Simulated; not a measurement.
# Er4SnGe4Ni2, PBE: a self-consistent calculation at fixed positions

Program: an electronic-structure code (development build), plane waves with its own PAW datasets. The cell is a known structure type with other elements put in, then strained and with its atoms displaced. It was generated, and needn't be a real material.

## Input

Lengths are in Å, energies in eV and positions fractional. Keys for the starting density, mixing and convergence are left out.

```yaml
crystal:
  lattice:
    - [0.048464, 4.309737, -0.012395]
    - [7.892936, -2.066267, -0.030545]
    - [2.313783, 0.045093, -6.81165]
  atoms:
    - { symbol: Er, position: [0.436545, 0.818465, 0.422459] }
    - { symbol: Er, position: [0.554807, 0.170058, 0.630154] }
    - { symbol: Er, position: [0.354874, 0.702543, 0.906994] }
    - { symbol: Er, position: [0.647222, 0.310655, 0.070261] }
    - { symbol: Sn, position: [0.930675, 0.999117, 0.980976] }
    - { symbol: Ge, position: [0.181406, 0.390038, 0.768144] }
    - { symbol: Ge, position: [0.817516, 0.601638, 0.259716] }
    - { symbol: Ge, position: [0.049837, 0.13469, 0.325527] }
    - { symbol: Ge, position: [0.945459, 0.887033, 0.665885] }
    - { symbol: Ni, position: [0.249926, 0.454233, 0.350438] }
    - { symbol: Ni, position: [0.811954, 0.562157, 0.600516] }
kpoints:
  mp_grid: { grid: [4, 3, 3], shift: [0.5, 0.0, 0.5] }
magnetization:
  spin_polarized: false
scf:
  occupations: { method: fermi_dirac }
  lower_state_search: "off"
hamiltonian:
  pseudopotentials: { kind: paw }
  xc: pbe
basis:
  ecutwfc: 420
```

## Result

- Free energy: -83234.6264 eV per cell, -7566.7842 eV per atom (its zero depends on the PAW datasets)
- Energy extrapolated to zero smearing: -83233.4913 eV per cell
- Valence electrons: 194
- k-points at the start of the run: 18
- Spin: not polarised

Electrons near each atom are the smooth valence density's integral over a sphere (radii in Å: Er 1.40, Sn 1.40, Ge 1.40, Ni 1.38). The spheres may overlap, only waves up to 11 Å⁻¹ are summed, and the values aren't ionic charges.

| Atom | Electrons |
|---|---|
| Er 1 | 20.01 |
| Er 2 | 20.03 |
| Er 3 | 20.03 |
| Er 4 | 20.01 |
| Sn 5 | 12.29 |
| Ge 6 | 12.98 |
| Ge 7 | 13.07 |
| Ge 8 | 13.03 |
| Ge 9 | 13.20 |
| Ni 10 | 17.52 |
| Ni 11 | 17.56 |

Long-wave Fourier components of the smooth valence density, as its integral over the cell times exp(-iG·r), in electrons:

| h k l | d, Å | Re | Im |
|---|---|---|---|
| 0 1 0 | 7.484 | -16.9 | 1.13 |
| 0 0 1 | 6.801 | -19.7 | 5.10 |
| 0 1 1 | 6.123 | -5.10 | 1.24 |
| 0 1 -1 | 4.373 | 4.81 | -16.3 |
| 1 0 0 | 4.162 | -7.15 | 2.77 |
| 1 -1 0 | 4.120 | -5.18 | 4.78 |
| 0 2 1 | 3.851 | -14.4 | 1.17 |
| 0 2 0 | 3.742 | -6.84 | -1.30 |
| 1 0 1 | 3.712 | -0.32 | 1.02 |
| 1 -1 -1 | 3.663 | -6.42 | 11.3 |
| 0 1 2 | 3.564 | -14.0 | 5.90 |
| 1 0 -1 | 3.407 | 2.39 | 3.66 |
| 0 0 2 | 3.400 | 1.00 | 4.74 |
| 1 -1 1 | 3.399 | 7.11 | -1.37 |

This state isn't known to be the ground state.
